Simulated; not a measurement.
# Rh4Er4Si4, RPBE: a self-consistent calculation at fixed positions

Program: an electronic-structure code (development build), plane waves with its own PAW datasets. The cell is a known structure type with other elements put in, at an estimated volume. It was generated, and needn't be a real material.

## Input

Lengths are in Å, energies in eV and positions fractional. Keys for the starting density, mixing and convergence are left out.

```yaml
crystal:
  lattice:
    - [6.876923, 0.0, 0.0]
    - [0.0, 4.286771, 0.0]
    - [0.0, 0.0, 7.191937]
  atoms:
    - { symbol: Rh, position: [0.34547, 0.25, 0.43771] }
    - { symbol: Rh, position: [0.15453, 0.75, 0.93771] }
    - { symbol: Rh, position: [0.84547, 0.25, 0.06229] }
    - { symbol: Rh, position: [0.65453, 0.75, 0.56229] }
    - { symbol: Er, position: [0.00745, 0.25, 0.6919] }
    - { symbol: Er, position: [0.49255, 0.75, 0.1919] }
    - { symbol: Er, position: [0.50745, 0.25, 0.8081] }
    - { symbol: Er, position: [0.99255, 0.75, 0.3081] }
    - { symbol: Si, position: [0.20722, 0.25, 0.10653] }
    - { symbol: Si, position: [0.29278, 0.75, 0.60653] }
    - { symbol: Si, position: [0.70722, 0.25, 0.39347] }
    - { symbol: Si, position: [0.79278, 0.75, 0.89347] }
kpoints:
  mp_grid: { grid: [3, 4, 3], shift: [0.5, 0.0, 0.5] }
magnetization:
  spin_polarized: false
scf:
  occupations: { method: methfessel_paxton, width: 0.2809 }
  lower_state_search: "off"
hamiltonian:
  pseudopotentials: { kind: paw }
  xc: rpbe
basis:
  ecutwfc: 420
```

## Result

- Free energy: -76597.6358 eV per cell, -6383.1363 eV per atom (its zero depends on the PAW datasets)
- Energy extrapolated to zero smearing: -76597.4813 eV per cell
- Valence electrons: 172
- k-points at the start of the run: 12
- Spin: not polarised

Electrons near each atom are the smooth valence density's integral over a sphere (radii in Å: Rh 1.40, Er 1.40, Si 1.40). The spheres may overlap, only waves up to 11 Å⁻¹ are summed, and the values aren't ionic charges.

| Atom | Electrons |
|---|---|
| Rh 1 | 16.44 |
| Rh 2 | 16.44 |
| Rh 3 | 16.44 |
| Rh 4 | 16.44 |
| Er 5 | 20.12 |
| Er 6 | 20.12 |
| Er 7 | 20.12 |
| Er 8 | 20.12 |
| Si 9 | 3.58 |
| Si 10 | 3.58 |
| Si 11 | 3.58 |
| Si 12 | 3.58 |

Long-wave Fourier components of the smooth valence density, as its integral over the cell times exp(-iG·r), in electrons:

| h k l | d, Å | Re | Im |
|---|---|---|---|
| 1 0 1 | 4.970 | 5.54 | 0.00 |
| 1 0 -1 | 4.970 | 5.54 | 0.00 |
| 0 1 1 | 3.682 | 37.8 | 0.00 |
| 0 1 -1 | 3.682 | -37.8 | 0.00 |
| 0 0 2 | 3.596 | -12.0 | 0.00 |
| 2 0 0 | 3.438 | 40.3 | 0.00 |
| 1 1 1 | 3.246 | 31.9 | 0.00 |
| 1 1 -1 | 3.246 | 31.9 | 0.00 |
| 1 -1 1 | 3.246 | -31.9 | 0.00 |
| 1 -1 -1 | 3.246 | -31.9 | 0.00 |
| 1 0 2 | 3.187 | 19.5 | 0.00 |
| 1 0 -2 | 3.187 | -19.5 | 0.00 |
| 2 0 1 | 3.102 | 19.3 | 0.00 |
| 2 0 -1 | 3.102 | -19.3 | 0.00 |

This state isn't known to be the ground state.
